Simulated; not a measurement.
# Mn4, ωPBEh: a self-consistent calculation at fixed positions

Program: an electronic-structure code (development build), plane waves with its own PAW datasets. The cell is strained, with displaced atoms. It was generated, and needn't be a real material.

## Input

Lengths are in Å, energies in eV and positions fractional. Keys for the starting density, mixing and convergence are left out.

```yaml
crystal:
  lattice:
    - [-1.475594, 4.414255, 1.570515]
    - [1.668593, 1.542165, 4.692305]
    - [1.649688, 1.523093, -1.551443]
  atoms:
    - { symbol: Mn, position: [0.040454, 0.961064, 0.022504], spin: 4.5 }
    - { symbol: Mn, position: [0.511301, 0.46488, 0.939007], spin: 4.5 }
    - { symbol: Mn, position: [0.540953, 0.970185, 0.420248], spin: 4.5 }
    - { symbol: Mn, position: [0.989406, 0.475872, 0.45085], spin: 4.5 }
kpoints:
  mp_grid: { grid: [3, 2, 4], shift: [0, 0, 0] }
magnetization:
  spin_polarized: true
scf:
  occupations: { method: fermi_dirac, width: 0.0617 }
hamiltonian:
  pseudopotentials: { kind: paw }
  xc: wpbeh
basis:
  ecutwfc: 420
```

## Result

The hybrid ran on the mesh above. Its free energy and density were then corrected to a 4×4×7 mesh, by adding the change that a PBE run showed between the two meshes.

- Free energy: -15593.7792 eV per cell, -3898.4448 eV per atom (its zero depends on the PAW datasets)
- Valence electrons: 60
- k-points at the start of the run: 14
- Spin: collinear
- Total spin moment of the cell: about 0.5 μB

Electrons near each atom are the smooth valence density's integral over a sphere (radii in Å: Mn 1.40). The spheres may overlap, only waves up to 11 Å⁻¹ are summed, and the values aren't ionic charges. The spin moments are the program's own, from other spheres that don't overlap.

| Atom | Electrons | Spin moment, μB |
|---|---|---|
| Mn 1 | 14.32 | 4.00 |
| Mn 2 | 14.33 | -4.00 |
| Mn 3 | 14.33 | -4.01 |
| Mn 4 | 14.31 | 4.02 |

Long-wave Fourier components of the smooth valence density, as its integral over the cell times exp(-iG·r), in electrons:

| h k l | d, Å | Re | Im |
|---|---|---|---|
| 0 1 0 | 4.494 | -0.15 | 0.73 |
| 1 1 0 | 4.313 | 0.19 | -0.09 |
| 1 0 0 | 4.244 | -0.01 | 1.73 |
| 0 0 1 | 2.620 | 0.83 | -5.21 |
| 1 2 0 | 2.573 | -0.19 | 1.05 |
| 0 1 -1 | 2.553 | -0.21 | 6.41 |
| 1 -1 0 | 2.529 | -0.58 | -2.30 |
| 1 0 1 | 2.511 | 0.10 | -7.46 |
| 2 1 0 | 2.432 | -0.40 | -8.37 |
| 0 2 0 | 2.247 | 30.6 | 13.0 |
| 1 1 1 | 2.244 | 30.4 | 10.7 |
| 1 1 -1 | 2.234 | 31.5 | -6.05 |
| 2 2 0 | 2.156 | 30.8 | 4.48 |
| 1 -1 1 | 2.143 | 30.0 | -1.81 |

This state isn't known to be the ground state.
